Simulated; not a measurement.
# S8RbMo6, r2SCAN: a self-consistent calculation at fixed positions

Program: an electronic-structure code (development build), plane waves with its own PAW datasets. The cell is a known structure type with other elements put in, at an estimated volume. It was generated, and needn't be a real material.

## Input

Lengths are in Å, energies in eV and positions fractional. Keys for the starting density, mixing and convergence are left out.

```yaml
crystal:
  lattice:
    - [4.637415, 2.677409, 3.845858]
    - [-4.637415, 2.677409, 3.845858]
    - [0.0, -5.354827, 3.845858]
  atoms:
    - { symbol: S, position: [0.243, 0.243, 0.243] }
    - { symbol: S, position: [0.757, 0.757, 0.757] }
    - { symbol: S, position: [0.3827, 0.1233, 0.7435] }
    - { symbol: S, position: [0.7435, 0.3827, 0.1233] }
    - { symbol: S, position: [0.1233, 0.7435, 0.3827] }
    - { symbol: S, position: [0.6173, 0.8767, 0.2565] }
    - { symbol: S, position: [0.2565, 0.6173, 0.8767] }
    - { symbol: S, position: [0.8767, 0.2565, 0.6173] }
    - { symbol: Rb, position: [0.0, 0.0, 0.0] }
    - { symbol: Mo, position: [0.228, 0.4144, 0.5627] }
    - { symbol: Mo, position: [0.5627, 0.228, 0.4144] }
    - { symbol: Mo, position: [0.4144, 0.5627, 0.228] }
    - { symbol: Mo, position: [0.772, 0.5856, 0.4373] }
    - { symbol: Mo, position: [0.4373, 0.772, 0.5856] }
    - { symbol: Mo, position: [0.5856, 0.4373, 0.772] }
kpoints:
  mp_grid: { grid: [3, 3, 3], shift: [0.5, 0.5, 0.5] }
magnetization:
  spin_polarized: false
scf:
  occupations: { method: fermi_dirac, width: 0.0392 }
  lower_state_search: "off"
hamiltonian:
  pseudopotentials: { kind: paw }
  xc: r2scan
basis:
  ecutwfc: 500
```

## Result

- Free energy: -40342.8918 eV per cell, -2689.5261 eV per atom (its zero depends on the PAW datasets)
- Energy extrapolated to zero smearing: -40342.8641 eV per cell
- Valence electrons: 141
- k-points at the start of the run: 6
- Spin: not polarised

Electrons near each atom are the smooth valence density's integral over a sphere (radii in Å: S 1.32, Rb 1.40, Mo 1.40). The spheres may overlap, only waves up to 11 Å⁻¹ are summed, and the values aren't ionic charges.

| Atom | Electrons |
|---|---|
| S 1 | 5.56 |
| S 2 | 5.56 |
| S 3 | 5.49 |
| S 4 | 5.49 |
| S 5 | 5.49 |
| S 6 | 5.49 |
| S 7 | 5.49 |
| S 8 | 5.49 |
| Rb 9 | 7.58 |
| Mo 10 | 12.86 |
| Mo 11 | 12.86 |
| Mo 12 | 12.86 |
| Mo 13 | 12.86 |
| Mo 14 | 12.86 |
| Mo 15 | 12.86 |

Long-wave Fourier components of the smooth valence density, as its integral over the cell times exp(-iG·r), in electrons:

| h k l | d, Å | Re | Im |
|---|---|---|---|
| 0 0 1 | 6.592 | -32.8 | 0.00 |
| 0 1 0 | 6.592 | -32.8 | 0.00 |
| 1 0 0 | 6.592 | -32.8 | 0.00 |
| 0 1 1 | 4.686 | 14.2 | 0.00 |
| 1 0 1 | 4.686 | 14.2 | 0.00 |
| 1 1 0 | 4.686 | 14.2 | 0.00 |
| 0 1 -1 | 4.637 | 13.1 | 0.00 |
| 1 0 -1 | 4.637 | 13.1 | 0.00 |
| 1 -1 0 | 4.637 | 13.1 | 0.00 |
| 1 1 1 | 3.846 | 20.0 | 0.00 |
| 1 1 -1 | 3.793 | 8.90 | 0.00 |
| 1 -1 1 | 3.793 | 8.90 | 0.00 |
| 1 -1 -1 | 3.793 | 8.90 | 0.00 |
| 0 0 2 | 3.296 | -2.94 | 0.00 |

This state isn't known to be the ground state.
